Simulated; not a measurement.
# F8Na6Sb2, PBE: a self-consistent calculation at fixed positions

Program: an electronic-structure code (development build), plane waves with its own PAW datasets. The cell is a known structure type with other elements put in, at an estimated volume. It was generated, and needn't be a real material.

## Input

Lengths are in Å, energies in eV and positions fractional. Keys for the starting density, mixing and convergence are left out.

```yaml
crystal:
  lattice:
    - [5.931137, 0.0, 0.0]
    - [0.0, 6.749931, 0.0]
    - [-1.841928, 0.0, 5.230434]
  atoms:
    - { symbol: F, position: [0.232, 0.342, 0.471] }
    - { symbol: F, position: [0.768, 0.342, 0.029] }
    - { symbol: F, position: [0.768, 0.658, 0.529] }
    - { symbol: F, position: [0.232, 0.658, 0.971] }
    - { symbol: Na, position: [0.5, 0.394, 0.25] }
    - { symbol: Na, position: [0.5, 0.606, 0.75] }
    - { symbol: Sb, position: [0.0, 0.136, 0.25] }
    - { symbol: Sb, position: [0.0, 0.864, 0.75] }
    - { symbol: F, position: [0.203, 0.103, 0.0] }
    - { symbol: F, position: [0.797, 0.103, 0.5] }
    - { symbol: F, position: [0.797, 0.897, 0.0] }
    - { symbol: F, position: [0.203, 0.897, 0.5] }
    - { symbol: Na, position: [0.5, 0.874, 0.25] }
    - { symbol: Na, position: [0.5, 0.126, 0.75] }
    - { symbol: Na, position: [0.0, 0.619, 0.25] }
    - { symbol: Na, position: [0.0, 0.381, 0.75] }
kpoints:
  mp_grid: { grid: [3, 3, 4], shift: [0.5, 0.5, 0.0] }
magnetization:
  spin_polarized: false
scf:
  occupations: { method: fermi_dirac }
  lower_state_search: "off"
hamiltonian:
  pseudopotentials: { kind: paw }
  xc: pbe
basis:
  ecutwfc: 420
```

## Result

- Free energy: -28354.6340 eV per cell, -1772.1646 eV per atom (its zero depends on the PAW datasets)
- Energy extrapolated to zero smearing: -28354.5782 eV per cell
- Valence electrons: 140
- k-points at the start of the run: 14
- Spin: not polarised

Electrons near each atom are the smooth valence density's integral over a sphere (radii in Å: F 0.96, Na 1.40, Sb 1.40). The spheres may overlap, only waves up to 11 Å⁻¹ are summed, and the values aren't ionic charges.

| Atom | Electrons |
|---|---|
| F 1 | 6.76 |
| F 2 | 6.76 |
| F 3 | 6.76 |
| F 4 | 6.76 |
| Na 5 | 8.39 |
| Na 6 | 8.39 |
| Sb 7 | 13.46 |
| Sb 8 | 13.46 |
| F 9 | 6.76 |
| F 10 | 6.76 |
| F 11 | 6.76 |
| F 12 | 6.76 |
| Na 13 | 8.41 |
| Na 14 | 8.41 |
| Na 15 | 8.43 |
| Na 16 | 8.43 |

Long-wave Fourier components of the smooth valence density, as its integral over the cell times exp(-iG·r), in electrons:

| h k l | d, Å | Re | Im |
|---|---|---|---|
| 0 1 0 | 6.750 | 10.4 | 0.00 |
| 1 0 0 | 5.594 | 19.4 | 0.00 |
| 1 1 0 | 4.307 | 9.12 | 0.00 |
| 1 -1 0 | 4.307 | 9.12 | 0.00 |
| 0 1 1 | 4.134 | -8.74 | 0.00 |
| 0 1 -1 | 4.134 | 8.74 | 0.00 |
| 1 1 -1 | 3.842 | 13.5 | 0.00 |
| 1 -1 -1 | 3.842 | -13.5 | 0.00 |
| 0 2 0 | 3.375 | -1.46 | 0.00 |
| 1 1 1 | 2.973 | -0.56 | 0.00 |
| 1 -1 1 | 2.973 | 0.56 | 0.00 |
| 1 2 0 | 2.890 | -3.54 | 0.00 |
| 1 -2 0 | 2.890 | -3.54 | 0.00 |
| 0 2 1 | 2.836 | -0.59 | 0.00 |

This state isn't known to be the ground state.
